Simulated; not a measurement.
# Au2Se4Sr2, BLYP: a self-consistent calculation at fixed positions

Program: an electronic-structure code (development build), plane waves with its own PAW datasets. The cell is a known structure type with other elements put in, at an estimated volume. It was generated, and needn't be a real material.

## Input

Lengths are in Å, energies in eV and positions fractional. Keys for the starting density, mixing and convergence are left out.

```yaml
crystal:
  lattice:
    - [7.66747, 0.0, 0.0]
    - [0.0, 7.66747, 0.0]
    - [0.0, 0.0, 3.649991]
  atoms:
    - { symbol: Au, position: [0.5, 0.0, 0.0] }
    - { symbol: Au, position: [0.0, 0.5, 0.0] }
    - { symbol: Se, position: [0.347, 0.1528, 0.5] }
    - { symbol: Se, position: [0.8472, 0.347, 0.5] }
    - { symbol: Se, position: [0.653, 0.8472, 0.5] }
    - { symbol: Se, position: [0.1528, 0.653, 0.5] }
    - { symbol: Sr, position: [0.0, 0.0, 0.0] }
    - { symbol: Sr, position: [0.5, 0.5, 0.0] }
kpoints:
  mp_grid: { grid: [3, 3, 5], shift: [0.0, 0.0, 0.5] }
magnetization:
  spin_polarized: false
scf:
  occupations: { method: fermi_dirac }
  lower_state_search: "off"
hamiltonian:
  pseudopotentials: { kind: paw }
  xc: blyp
basis:
  ecutwfc: 420
```

## Result

- Free energy: -55392.1754 eV per cell, -6924.0219 eV per atom (its zero depends on the PAW datasets)
- Energy extrapolated to zero smearing: -55392.1072 eV per cell
- Valence electrons: 122
- k-points at the start of the run: 9
- Spin: not polarised

Electrons near each atom are the smooth valence density's integral over a sphere (radii in Å: Au 1.40, Se 1.40, Sr 1.40). The spheres may overlap, only waves up to 11 Å⁻¹ are summed, and the values aren't ionic charges.

| Atom | Electrons |
|---|---|
| Au 1 | 18.07 |
| Au 2 | 18.07 |
| Se 3 | 15.18 |
| Se 4 | 15.18 |
| Se 5 | 15.18 |
| Se 6 | 15.18 |
| Sr 7 | 7.96 |
| Sr 8 | 7.95 |

Long-wave Fourier components of the smooth valence density, as its integral over the cell times exp(-iG·r), in electrons:

| h k l | d, Å | Re | Im |
|---|---|---|---|
| 0 1 0 | 7.668 | 0.03 | 0.00 |
| 1 0 0 | 7.668 | 0.03 | 0.00 |
| 1 1 0 | 5.422 | -36.1 | 0.00 |
| 1 -1 0 | 5.422 | -36.1 | 0.00 |
| 0 2 0 | 3.834 | 22.2 | 0.00 |
| 2 0 0 | 3.834 | 22.2 | 0.00 |
| 0 0 1 | 3.650 | -10.8 | 0.00 |
| 1 2 0 | 3.429 | -36.3 | 0.00 |
| 1 -2 0 | 3.429 | 36.2 | 0.00 |
| 2 1 0 | 3.429 | 36.2 | 0.00 |
| 2 -1 0 | 3.429 | -36.3 | 0.00 |
| 0 1 1 | 3.296 | -0.02 | 0.00 |
| 0 1 -1 | 3.296 | -0.02 | 0.00 |
| 1 0 1 | 3.296 | -0.02 | 0.00 |

This state isn't known to be the ground state.
